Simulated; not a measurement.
# Sr2O6NH3, PBEsol: a self-consistent calculation at fixed positions

Program: an electronic-structure code (development build), plane waves with its own PAW datasets. The cell is a slab in vacuum. It was generated, and needn't be a real material.

## Input

Lengths are in Å, energies in eV and positions fractional. Keys for the starting density, mixing and convergence are left out.

```yaml
crystal:
  lattice:
    - [6.817037, 0.0, 0.0]
    - [-3.51477, 6.793202, 0.0]
    - [0.0, 0.0, 16.77677206]
  atoms:
    - { symbol: Sr, position: [0.691059, 0.406008, 0.45134569] }
    - { symbol: Sr, position: [0.451803, 0.922965, 0.57727903] }
    - { symbol: O, position: [0.266216, 0.155279, 0.51773966] }
    - { symbol: O, position: [0.90307, 0.02743, 0.55198981] }
    - { symbol: O, position: [0.053883, 0.305394, 0.47913225] }
    - { symbol: "N", position: [0.073814, 0.158779, 0.51557149] }
    - { symbol: O, position: [0.065674, 0.691534, 0.50773889] }
    - { symbol: O, position: [0.561069, 0.029501, 0.42272097] }
    - { symbol: O, position: [0.542743, 0.636243, 0.52385885] }
    - { symbol: H, position: [0.055757, 0.806399, 0.47916269] }
    - { symbol: H, position: [0.70443, 0.020074, 0.42390067] }
    - { symbol: H, position: [0.407546, 0.524296, 0.55140567] }
kpoints:
  mp_grid: { grid: [3, 3, 1], shift: [0.5, 0.0, 0.0] }
magnetization:
  spin_polarized: false
scf:
  occupations: { method: fermi_dirac }
hamiltonian:
  pseudopotentials: { kind: paw }
  xc: pbesol
basis:
  ecutwfc: 420
efield:
  axis: 3
  dipole_correction: true
```

## Result

- Free energy: -10773.2150 eV per cell, -897.7679 eV per atom (its zero depends on the PAW datasets)
- Energy extrapolated to zero smearing: -10773.2138 eV per cell
- Valence electrons: 64
- k-points at the start of the run: 5
- Spin: not polarised

Electrons near each atom are the smooth valence density's integral over a sphere (radii in Å: Sr 1.40, O 0.95, N 1.02, H 0.66). The spheres may overlap, only waves up to 11 Å⁻¹ are summed, and the values aren't ionic charges.

| Atom | Electrons |
|---|---|
| Sr 1 | 7.93 |
| Sr 2 | 7.94 |
| O 3 | 5.81 |
| O 4 | 5.85 |
| O 5 | 5.74 |
| N 6 | 6.10 |
| O 7 | 5.68 |
| O 8 | 5.69 |
| O 9 | 5.66 |
| H 10 | 0.91 |
| H 11 | 0.95 |
| H 12 | 0.91 |

Long-wave Fourier components of the smooth valence density, as its integral over the cell times exp(-iG·r), in electrons:

| h k l | d, Å | Re | Im |
|---|---|---|---|
| 0 0 1 | 16.777 | -60.2 | 1.86 |
| 0 0 2 | 8.388 | 49.8 | -3.36 |
| 0 1 0 | 6.793 | 9.80 | -5.54 |
| 0 1 1 | 6.297 | -12.1 | 9.01 |
| 0 1 -1 | 6.297 | -4.19 | 1.93 |
| 1 -1 0 | 6.131 | -2.06 | 2.86 |
| 1 0 0 | 6.055 | -2.78 | 0.06 |
| 1 -1 1 | 5.758 | -2.01 | 0.46 |
| 1 -1 -1 | 5.758 | 3.39 | -5.51 |
| 1 0 1 | 5.695 | 5.11 | 0.99 |
| 1 0 -1 | 5.695 | -2.50 | -0.04 |
| 0 0 3 | 5.592 | -36.0 | 4.34 |
| 0 1 2 | 5.279 | 10.8 | -11.6 |
| 0 1 -2 | 5.279 | -3.04 | 1.16 |

This state isn't known to be the ground state.
